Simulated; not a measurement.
# RbHgF3, PBE: a self-consistent calculation at fixed positions

Program: an electronic-structure code (development build), plane waves with its own PAW datasets. The cell matches entry 1527534 of the Crystallography Open Database, at 1.041 times its volume per atom.

## Input

Lengths are in Å, energies in eV and positions fractional. Keys for the starting density, mixing and convergence are left out.

```yaml
crystal:
  lattice:
    - [4.530037, 0.0, 0.0]
    - [0.0, 4.530037, 0.0]
    - [0.0, 0.0, 4.530037]
  atoms:
    - { symbol: Rb, position: [0.0, 0.0, 0.0] }
    - { symbol: Hg, position: [0.5, 0.5, 0.5] }
    - { symbol: F, position: [0.0, 0.5, 0.5] }
    - { symbol: F, position: [0.5, 0.0, 0.5] }
    - { symbol: F, position: [0.5, 0.5, 0.0] }
kpoints:
  mp_grid: { grid: [4, 4, 4], shift: [0.0, 0.0, 0.0] }
magnetization:
  spin_polarized: false
scf:
  occupations: { method: fermi_dirac }
  lower_state_search: "off"
hamiltonian:
  pseudopotentials: { kind: paw }
  xc: pbe
basis:
  ecutwfc: 420
```

## Result

- Free energy: -19507.3155 eV per cell, -3901.4631 eV per atom (its zero depends on the PAW datasets)
- Energy extrapolated to zero smearing: -19507.3134 eV per cell
- Valence electrons: 50
- k-points at the start of the run: 10
- Spin: not polarised

Electrons near each atom are the smooth valence density's integral over a sphere (radii in Å: Rb 1.40, Hg 1.40, F 0.96). The spheres may overlap, only waves up to 11 Å⁻¹ are summed, and the values aren't ionic charges.

| Atom | Electrons |
|---|---|
| Rb 1 | 7.44 |
| Hg 2 | 18.45 |
| F 3 | 6.66 |
| F 4 | 6.66 |
| F 5 | 6.66 |

Long-wave Fourier components of the smooth valence density, as its integral over the cell times exp(-iG·r), in electrons:

| h k l | d, Å | Re | Im |
|---|---|---|---|
| 0 0 1 | 4.530 | -16.1 | 0.00 |
| 0 1 0 | 4.530 | -16.1 | 0.00 |
| 1 0 0 | 4.530 | -16.1 | 0.00 |
| 0 1 1 | 3.203 | 11.9 | 0.00 |
| 0 1 -1 | 3.203 | 11.9 | 0.00 |
| 1 0 1 | 3.203 | 11.9 | 0.00 |
| 1 0 -1 | 3.203 | 11.9 | 0.00 |
| 1 1 0 | 3.203 | 11.9 | 0.00 |
| 1 -1 0 | 3.203 | 11.9 | 0.00 |
| 1 1 1 | 2.615 | 7.52 | 0.00 |
| 1 1 -1 | 2.615 | 7.52 | 0.00 |
| 1 -1 1 | 2.615 | 7.52 | 0.00 |
| 1 -1 -1 | 2.615 | 7.52 | 0.00 |
| 0 0 2 | 2.265 | 25.5 | 0.00 |

This state isn't known to be the ground state.
